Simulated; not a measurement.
# Se4CrNb2, PBE with spin-orbit coupling: a self-consistent calculation at fixed positions

Program: an electronic-structure code (development build), plane waves with its own PAW datasets. The cell matches entry 1527788 of the Crystallography Open Database, at 0.971 times its volume per atom.

## Input

Lengths are in Å, energies in eV and positions fractional. Keys for the starting density, mixing and convergence are left out.

```yaml
crystal:
  lattice:
    - [0.0, 3.447504, 0.0]
    - [3.935988, -1.723752, 5.441867]
    - [3.01151, 0.0, -5.441867]
  atoms:
    - { symbol: Se, position: [0.6353, 0.2706, 0.9746] }
    - { symbol: Se, position: [0.3647, 0.7294, 0.0254] }
    - { symbol: Cr, position: [0.0, 0.0, 0.0], spin: 3, spin_axis: [1.0, 0.0, 0.0] }
    - { symbol: Se, position: [0.899, 0.798, 0.554] }
    - { symbol: Se, position: [0.101, 0.202, 0.446] }
    - { symbol: Nb, position: [0.2575, 0.515, 0.32], spin: 1, spin_axis: [-0.5, 0.86602, 0.0] }
    - { symbol: Nb, position: [0.7425, 0.485, 0.68], spin: 1, spin_axis: [-0.49999, -0.86603, 0.0] }
kpoints:
  mp_grid: { grid: [5, 3, 3], shift: [0.0, 0.0, 0.5] }
magnetization:
  noncollinear: true
  spin_orbit: true
scf:
  occupations: { method: gaussian, width: 0.0191 }
hamiltonian:
  pseudopotentials: { kind: paw_fr }
  xc: pbe
basis:
  ecutwfc: 420
```

## Result

- Free energy: -34366.4830 eV per cell, -4909.4976 eV per atom (its zero depends on the PAW datasets)
- Energy extrapolated to zero smearing: -34366.4826 eV per cell
- Valence electrons: 104
- k-points at the start of the run: 45
- Spin: spinor wavefunctions
- Total spin moment of the cell: about (0.3, -3.0, -0.3) μB

Electrons near each atom are the smooth valence density's integral over a sphere (radii in Å: Se 1.40, Cr 1.40, Nb 1.40). The spheres may overlap, only waves up to 11 Å⁻¹ are summed, and the values aren't ionic charges. The spin moments are the program's own, under a smooth weight round each atom that overlaps its neighbours', so an atom can show some of a neighbour's spin and they needn't add up to the total.

| Atom | Electrons | Spin moment (x, y, z), μB |
|---|---|---|
| Se 1 | 15.22 | 0.00, 0.00, 0.00 |
| Se 2 | 15.22 | 0.00, 0.00, 0.00 |
| Cr 3 | 13.38 | 0.26, -2.68, -0.24 |
| Se 4 | 15.35 | 0.00, 0.00, 0.00 |
| Se 5 | 15.35 | 0.00, 0.00, 0.00 |
| Nb 6 | 11.57 | 0.00, 0.02, 0.00 |
| Nb 7 | 11.57 | 0.00, 0.02, 0.00 |

Long-wave Fourier components of the smooth valence density, as its integral over the cell times exp(-iG·r), in electrons:

| h k l | d, Å | Re | Im |
|---|---|---|---|
| 0 1 0 | 6.079 | -4.35 | 0.00 |
| 0 0 1 | 5.629 | 4.40 | 0.00 |
| 0 1 -1 | 5.442 | 12.3 | 0.00 |
| 0 1 1 | 3.461 | 4.81 | 0.00 |
| 0 2 -1 | 3.331 | 7.30 | 0.00 |
| 1 0 0 | 3.317 | 12.6 | 0.00 |
| 1 -1 0 | 3.317 | 12.6 | 0.00 |
| 0 1 -2 | 3.107 | 1.57 | 0.00 |
| 0 2 0 | 3.039 | -16.4 | 0.00 |
| 1 0 -1 | 3.015 | -1.89 | 0.00 |
| 1 -1 1 | 3.015 | -1.89 | 0.00 |
| 0 0 2 | 2.815 | 37.1 | 0.00 |
| 1 0 1 | 2.723 | -37.1 | 0.00 |
| 1 -1 -1 | 2.723 | -37.1 | 0.00 |

This state isn't known to be the ground state.
